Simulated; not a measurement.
# W, PBE0: a self-consistent calculation at fixed positions

Program: an electronic-structure code (development build), plane waves with its own PAW datasets. The cell matches entry 9006505 of the Crystallography Open Database, at 1.009 times its volume per atom.

## Input

Lengths are in Å, energies in eV and positions fractional. Keys for the starting density, mixing and convergence are left out.

```yaml
crystal:
  lattice:
    - [-1.611485, 1.611485, 1.611485]
    - [1.611485, -1.611485, 1.611485]
    - [1.611485, 1.611485, -1.611485]
  atoms:
    - { symbol: W, position: [0.0, 0.0, 0.0], spin: 1.0 }
kpoints:
  mp_grid: { grid: [5, 5, 5], shift: [0, 0, 0] }
magnetization:
  spin_polarized: true
scf:
  occupations: { method: fermi_dirac }
hamiltonian:
  pseudopotentials: { kind: paw }
  xc: pbe0
basis:
  ecutwfc: 420
```

## Result

The hybrid ran on the mesh above. Its free energy and density were then corrected to a 8×8×8 mesh, by adding the change that a PBE run showed between the two meshes.

- Free energy: -10383.2317 eV per cell, -10383.2317 eV per atom (its zero depends on the PAW datasets)
- Valence electrons: 14
- k-points at the start of the run: 10
- Spin: collinear, with every site's spin moment under 0.01 μB

Electrons near each atom are the smooth valence density's integral over a sphere (radii in Å: W 1.40). The spheres may overlap, only waves up to 11 Å⁻¹ are summed, and the values aren't ionic charges.

| Atom | Electrons |
|---|---|
| W 1 | 12.49 |

Long-wave Fourier components of the smooth valence density, as its integral over the cell times exp(-iG·r), in electrons:

| h k l | d, Å | Re | Im |
|---|---|---|---|
| 1 0 0 | 2.279 | 4.88 | 0.00 |
| 0 0 1 | 2.279 | 4.88 | 0.00 |
| 0 1 0 | 2.279 | 4.88 | 0.00 |
| 0 1 -1 | 2.279 | 4.88 | 0.00 |
| 1 0 -1 | 2.279 | 4.88 | 0.00 |
| 1 -1 0 | 2.279 | 4.88 | 0.00 |
| 1 1 -1 | 1.611 | 2.23 | 0.00 |
| 1 -1 1 | 1.611 | 2.23 | 0.00 |
| 1 -1 -1 | 1.611 | 2.23 | 0.00 |
| 1 0 1 | 1.316 | 1.11 | 0.00 |
| 1 1 0 | 1.316 | 1.11 | 0.00 |
| 0 1 1 | 1.316 | 1.11 | 0.00 |
| 0 1 -2 | 1.316 | 1.11 | 0.00 |
| 0 2 -1 | 1.316 | 1.11 | 0.00 |

This state isn't known to be the ground state.
